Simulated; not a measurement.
# K4V2As4, PBE: a self-consistent calculation at fixed positions

Program: an electronic-structure code (development build), plane waves with its own PAW datasets. The cell is a known structure type with other elements put in, then strained and with its atoms displaced. It was generated, and needn't be a real material.

## Input

Lengths are in Å, energies in eV and positions fractional. Keys for the starting density, mixing and convergence are left out.

```yaml
crystal:
  lattice:
    - [-0.075016, -0.05818, 6.761752]
    - [6.580385, -3.76592, 3.33596]
    - [6.412904, 3.307287, -3.488237]
  atoms:
    - { symbol: K, position: [0.304374, 0.056501, 0.631407] }
    - { symbol: K, position: [0.63295, 0.0121, 0.298613] }
    - { symbol: K, position: [0.141507, 0.700526, 0.978407] }
    - { symbol: K, position: [0.84001, 0.261115, 0.010366] }
    - { symbol: V, position: [0.319476, 0.463649, 0.547514] }
    - { symbol: V, position: [0.772089, 0.484791, 0.547126] }
    - { symbol: As, position: [0.300826, 0.797293, 0.445278] }
    - { symbol: As, position: [0.722941, 0.214336, 0.611795] }
    - { symbol: As, position: [0.242287, 0.406439, 0.787742] }
    - { symbol: As, position: [0.804271, 0.554419, 0.211789] }
kpoints:
  mp_grid: { grid: [4, 3, 3], shift: [0.5, 0.5, 0.0] }
magnetization:
  spin_polarized: false
scf:
  occupations: { method: gaussian, width: 0.028 }
  lower_state_search: "off"
hamiltonian:
  pseudopotentials: { kind: paw }
  xc: pbe
basis:
  ecutwfc: 420
```

## Result

- Free energy: -31402.2966 eV per cell, -3140.2297 eV per atom (its zero depends on the PAW datasets)
- Energy extrapolated to zero smearing: -31402.2921 eV per cell
- Valence electrons: 122
- k-points at the start of the run: 18
- Spin: not polarised

Electrons near each atom are the smooth valence density's integral over a sphere (radii in Å: K 1.40, V 1.40, As 1.40). The spheres may overlap, only waves up to 11 Å⁻¹ are summed, and the values aren't ionic charges.

| Atom | Electrons |
|---|---|
| K 1 | 7.88 |
| K 2 | 7.83 |
| K 3 | 7.83 |
| K 4 | 7.92 |
| V 5 | 12.24 |
| V 6 | 11.96 |
| As 7 | 13.98 |
| As 8 | 14.24 |
| As 9 | 14.30 |
| As 10 | 13.87 |

Long-wave Fourier components of the smooth valence density, as its integral over the cell times exp(-iG·r), in electrons:

| h k l | d, Å | Re | Im |
|---|---|---|---|
| 0 1 1 | 6.484 | 26.0 | -4.56 |
| 0 1 0 | 6.349 | -28.2 | -10.5 |
| 1 0 -1 | 6.053 | -2.06 | 6.06 |
| 0 0 1 | 5.988 | -30.9 | 9.73 |
| 1 1 0 | 5.936 | 9.59 | -0.56 |
| 1 1 -1 | 4.909 | 6.58 | 1.05 |
| 1 0 0 | 4.818 | -3.28 | -0.29 |
| 1 -1 -1 | 3.994 | 20.2 | -3.11 |
| 1 2 0 | 3.975 | 18.3 | -1.37 |
| 1 0 -2 | 3.855 | -21.7 | -7.96 |
| 0 2 1 | 3.799 | -23.8 | -12.2 |
| 1 1 1 | 3.752 | -25.9 | 11.6 |
| 1 -1 -2 | 3.681 | -2.41 | -3.23 |
| 1 2 1 | 3.603 | 10.8 | -0.39 |

This state isn't known to be the ground state.
